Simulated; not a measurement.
# MgSnLi2, LDA with spin-orbit coupling: a self-consistent calculation at fixed positions

Program: an electronic-structure code (development build), plane waves with its own PAW datasets. The cell is a known structure type with other elements put in, at an estimated volume. It was generated, and needn't be a real material.

## Input

Lengths are in Å, energies in eV and positions fractional. Keys for the starting density, mixing and convergence are left out.

```yaml
crystal:
  lattice:
    - [0.0, 3.355991, 3.355991]
    - [3.355991, 0.0, 3.355991]
    - [3.355991, 3.355991, 0.0]
  atoms:
    - { symbol: Mg, position: [0.0, 0.0, 0.0] }
    - { symbol: Sn, position: [0.5, 0.5, 0.5] }
    - { symbol: Li, position: [0.25, 0.25, 0.25] }
    - { symbol: Li, position: [0.75, 0.75, 0.75] }
kpoints:
  mp_grid: { grid: [5, 5, 5], shift: [0.0, 0.0, 0.0] }
magnetization:
  noncollinear: true
  spin_orbit: true
scf:
  occupations: { method: gaussian, width: 0.013 }
hamiltonian:
  pseudopotentials: { kind: paw_fr }
  xc: lda
basis:
  ecutwfc: 420
```

## Result

- Free energy: -8188.0087 eV per cell, -2047.0022 eV per atom (its zero depends on the PAW datasets)
- Energy extrapolated to zero smearing: -8188.0084 eV per cell
- Valence electrons: 30
- k-points at the start of the run: 10
- Spin: spinor wavefunctions, with every site's spin moment under 0.01 μB

Electrons near each atom are the smooth valence density's integral over a sphere (radii in Å: Mg 1.40, Sn 1.40, Li 1.40). The spheres may overlap, only waves up to 11 Å⁻¹ are summed, and the values aren't ionic charges.

| Atom | Electrons |
|---|---|
| Mg 1 | 8.83 |
| Sn 2 | 12.32 |
| Li 3 | 2.75 |
| Li 4 | 2.75 |

Long-wave Fourier components of the smooth valence density, as its integral over the cell times exp(-iG·r), in electrons:

| h k l | d, Å | Re | Im |
|---|---|---|---|
| 1 1 1 | 3.875 | -2.10 | 0.00 |
| 0 0 1 | 3.875 | -2.10 | 0.00 |
| 0 1 0 | 3.875 | -2.10 | 0.00 |
| 1 0 0 | 3.875 | -2.10 | 0.00 |
| 0 1 1 | 3.356 | 12.4 | 0.00 |
| 1 0 1 | 3.356 | 12.4 | 0.00 |
| 1 1 0 | 3.356 | 12.4 | 0.00 |
| 0 1 -1 | 2.373 | 15.9 | 0.00 |
| 1 0 -1 | 2.373 | 15.9 | 0.00 |
| 1 1 2 | 2.373 | 15.9 | 0.00 |
| 1 2 1 | 2.373 | 15.9 | 0.00 |
| 1 -1 0 | 2.373 | 15.9 | 0.00 |
| 2 1 1 | 2.373 | 15.9 | 0.00 |
| 0 1 2 | 2.024 | 0.57 | 0.00 |

This state isn't known to be the ground state.
